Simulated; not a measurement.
# Ca2Sb2O6, r2SCAN: a self-consistent calculation at fixed positions

Program: an electronic-structure code (development build), plane waves with its own PAW datasets. The cell is a known structure type with other elements put in, at an estimated volume. It was generated, and needn't be a real material.

## Input

Lengths are in Å, energies in eV and positions fractional. Keys for the starting density, mixing and convergence are left out.

```yaml
crystal:
  lattice:
    - [3.36039, 0.0, 0.0]
    - [1.680195, -5.294615, 0.0]
    - [0.0, 0.0, -7.8202]
  atoms:
    - { symbol: Ca, position: [0.25035, 0.4993, 0.75] }
    - { symbol: Ca, position: [0.74965, 0.5007, 0.25] }
    - { symbol: Sb, position: [0.0, 0.0, 0.0] }
    - { symbol: Sb, position: [0.0, 0.0, 0.5] }
    - { symbol: O, position: [0.92505, 0.1499, 0.75] }
    - { symbol: O, position: [0.07495, 0.8501, 0.25] }
    - { symbol: O, position: [0.62719, 0.74562, 0.94964] }
    - { symbol: O, position: [0.37281, 0.25438, 0.44964] }
    - { symbol: O, position: [0.37281, 0.25438, 0.05036] }
    - { symbol: O, position: [0.62719, 0.74562, 0.55036] }
kpoints:
  mp_grid: { grid: [6, 4, 3], shift: [0.5, 0.5, 0.5] }
magnetization:
  spin_polarized: false
scf:
  occupations: { method: cold, width: 0.0921 }
  lower_state_search: "off"
hamiltonian:
  pseudopotentials: { kind: paw }
  xc: r2scan
basis:
  ecutwfc: 500
```

## Result

- Free energy: -20057.5916 eV per cell, -2005.7592 eV per atom (its zero depends on the PAW datasets)
- Energy extrapolated to zero smearing: -20057.5909 eV per cell
- Valence electrons: 86
- k-points at the start of the run: 24
- Spin: not polarised

Electrons near each atom are the smooth valence density's integral over a sphere (radii in Å: Ca 1.40, Sb 1.40, O 0.95). The spheres may overlap, only waves up to 11 Å⁻¹ are summed, and the values aren't ionic charges.

| Atom | Electrons |
|---|---|
| Ca 1 | 8.37 |
| Ca 2 | 8.37 |
| Sb 3 | 13.17 |
| Sb 4 | 13.17 |
| O 5 | 5.71 |
| O 6 | 5.71 |
| O 7 | 5.66 |
| O 8 | 5.66 |
| O 9 | 5.66 |
| O 10 | 5.66 |

Long-wave Fourier components of the smooth valence density, as its integral over the cell times exp(-iG·r), in electrons:

| h k l | d, Å | Re | Im |
|---|---|---|---|
| 0 1 0 | 5.295 | 14.4 | 0.00 |
| 0 1 1 | 4.384 | 2.11 | 0.00 |
| 0 1 -1 | 4.384 | -2.11 | 0.00 |
| 0 0 2 | 3.910 | 13.7 | 0.00 |
| 1 0 0 | 3.203 | 13.4 | 0.00 |
| 1 1 0 | 3.203 | 13.4 | 0.00 |
| 0 1 2 | 3.145 | 23.7 | 0.00 |
| 0 1 -2 | 3.145 | 23.7 | 0.00 |
| 1 0 1 | 2.964 | 2.96 | 0.00 |
| 1 0 -1 | 2.964 | -2.96 | 0.00 |
| 1 1 1 | 2.964 | -2.96 | 0.00 |
| 1 1 -1 | 2.964 | 2.96 | 0.00 |
| 0 2 0 | 2.647 | 6.78 | 0.00 |
| 0 2 1 | 2.507 | 7.67 | 0.00 |

This state isn't known to be the ground state.
